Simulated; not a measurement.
# NaWO3, PBE: a self-consistent calculation at fixed positions

Program: an electronic-structure code (development build), plane waves with its own PAW datasets. The cell is strained, with displaced atoms. It was generated, and needn't be a real material.

## Input

Lengths are in Å, energies in eV and positions fractional. Keys for the starting density, mixing and convergence are left out.

```yaml
crystal:
  lattice:
    - [3.933889, -0.000103, 0.000169]
    - [-0.000103, 3.933669, -0.000224]
    - [0.000169, -0.000224, 3.934454]
  atoms:
    - { symbol: Na, position: [0.997667, 0.011593, 0.980947] }
    - { symbol: W, position: [0.526318, 0.489356, 0.531817] }
    - { symbol: O, position: [0.515707, 0.498958, 0.97662] }
    - { symbol: O, position: [0.997049, 0.496835, 0.49613] }
    - { symbol: O, position: [0.516099, 0.994678, 0.528083] }
kpoints:
  mp_grid: { grid: [5, 5, 5], shift: [0.5, 0.5, 0.5] }
magnetization:
  spin_polarized: false
scf:
  occupations: { method: fermi_dirac }
  lower_state_search: "off"
hamiltonian:
  pseudopotentials: { kind: paw }
  xc: pbe
basis:
  ecutwfc: 420
```

## Result

- Free energy: -13576.1904 eV per cell, -2715.2381 eV per atom (its zero depends on the PAW datasets)
- Energy extrapolated to zero smearing: -13576.1808 eV per cell
- Valence electrons: 41
- k-points at the start of the run: 63
- Spin: not polarised

Electrons near each atom are the smooth valence density's integral over a sphere (radii in Å: Na 1.40, W 1.40, O 0.95). The spheres may overlap, only waves up to 11 Å⁻¹ are summed, and the values aren't ionic charges.

| Atom | Electrons |
|---|---|
| Na 1 | 8.22 |
| W 2 | 13.53 |
| O 3 | 5.86 |
| O 4 | 5.79 |
| O 5 | 5.78 |

Long-wave Fourier components of the smooth valence density, as the integral over the cell of the density times exp(-iG·r), in electrons:

| h k l | d, Å | Re | Im |
|---|---|---|---|
| 0 0 1 | 3.934 | -6.85 | 4.25 |
| 1 0 0 | 3.934 | -6.79 | 2.75 |
| 0 1 0 | 3.934 | -6.95 | -1.12 |
| 1 0 1 | 2.782 | 8.07 | -3.09 |
| 0 1 -1 | 2.782 | 8.50 | 0.22 |
| 1 0 -1 | 2.782 | 8.81 | 0.95 |
| 1 -1 0 | 2.782 | 8.53 | -0.84 |
| 0 1 1 | 2.782 | 8.75 | -0.45 |
| 1 1 0 | 2.781 | 8.67 | -1.30 |
| 1 -1 1 | 2.272 | 11.6 | 2.48 |
| 1 1 -1 | 2.271 | 11.3 | -1.96 |
| 1 1 1 | 2.271 | 11.6 | 1.43 |
| 1 -1 -1 | 2.271 | 11.3 | -0.87 |
| 0 0 2 | 1.967 | 17.2 | -0.23 |

This state isn't known to be the ground state.
